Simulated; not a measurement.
# B2AlCr3N3, r2SCAN +U: a self-consistent calculation at fixed positions

Program: an electronic-structure code (development build), plane waves with its own PAW datasets. The cell is a stack of two films. It was generated, and needn't be a real material.

## Input

Lengths are in Å, energies in eV and positions fractional. Keys for the starting density, mixing and convergence are left out.

```yaml
crystal:
  lattice:
    - [3.158088, 0.018521, 0.04827]
    - [-0.794669, -2.972943, -0.092227]
    - [0.157281, 0.271338, 9.838789]
  atoms:
    - { symbol: B, position: [0.852221, 0.071263, 0.049691] }
    - { symbol: B, position: [0.874991, 0.082385, 0.25487] }
    - { symbol: Al, position: [0.344758, 0.635649, 0.143962] }
    - { symbol: Cr, position: [0.269638, 0.580056, 0.371512] }
    - { symbol: Cr, position: [0.944548, 0.925165, 0.596271] }
    - { symbol: Cr, position: [0.60904, 0.329723, 0.824183] }
    - { symbol: "N", position: [0.541032, 0.277246, 0.47411] }
    - { symbol: "N", position: [0.217402, 0.537318, 0.707621] }
    - { symbol: "N", position: [0.951699, 0.987616, 0.912065] }
kpoints:
  mp_grid: { grid: [6, 6, 2], shift: [0.0, 0.5, 0.0] }
magnetization:
  spin_polarized: false
scf:
  occupations: { method: fermi_dirac }
  lower_state_search: "off"
hamiltonian:
  pseudopotentials: { kind: paw }
  xc: r2scan
  hubbard:
    projectors: all-electron-ortho-atomic
    sites: [{ species: Cr, l: d, u_eff: 5.38 }]
total_charge: -1
basis:
  ecutwfc: 500
```

## Result

- Free energy: -12124.0957 eV per cell, -1347.1217 eV per atom (its zero depends on the PAW datasets)
- Energy extrapolated to zero smearing: -12124.0388 eV per cell
- Valence electrons: 67
- k-points at the start of the run: 36
- Spin: not polarised

Electrons near each atom are the smooth valence density's integral over a sphere (radii in Å: B 1.15, Al 1.40, Cr 1.40, N 1.02). The spheres may overlap, only waves up to 11 Å⁻¹ are summed, and the values aren't ionic charges.

| Atom | Electrons |
|---|---|
| B 1 | 3.67 |
| B 2 | 2.93 |
| Al 3 | 2.91 |
| Cr 4 | 14.27 |
| Cr 5 | 13.50 |
| Cr 6 | 13.81 |
| N 7 | 4.96 |
| N 8 | 4.98 |
| N 9 | 5.18 |

Eigenvalues of the Hubbard occupation matrices (for one spin):

- Cr 4 3d: 0.16 0.35 0.53 0.58 0.92
- Cr 5 3d: 0.10 0.13 0.25 0.94 0.96
- Cr 6 3d: 0.11 0.16 0.33 0.79 0.96

Long-wave Fourier components of the smooth valence density, as its integral over the cell times exp(-iG·r), in electrons:

| h k l | d, Å | Re | Im |
|---|---|---|---|
| 0 0 1 | 9.824 | -12.0 | 10.6 |
| 0 0 2 | 4.912 | -2.02 | 10.5 |
| 0 0 3 | 3.275 | -0.41 | 0.85 |
| 1 0 0 | 3.046 | 2.73 | -0.18 |
| 0 1 0 | 2.965 | -2.76 | -2.53 |
| 1 0 1 | 2.922 | -13.1 | 9.39 |
| 1 0 -1 | 2.896 | 6.62 | 6.67 |
| 0 1 -1 | 2.882 | -3.93 | -11.0 |
| 0 1 1 | 2.797 | 7.83 | -3.03 |
| 1 0 2 | 2.607 | 9.13 | -10.7 |
| 0 1 -2 | 2.602 | 2.34 | 16.5 |
| 1 0 -2 | 2.570 | -0.03 | 14.4 |
| 0 1 2 | 2.479 | 14.6 | -11.3 |
| 1 -1 0 | 2.474 | 5.34 | 1.22 |

This state isn't known to be the ground state.
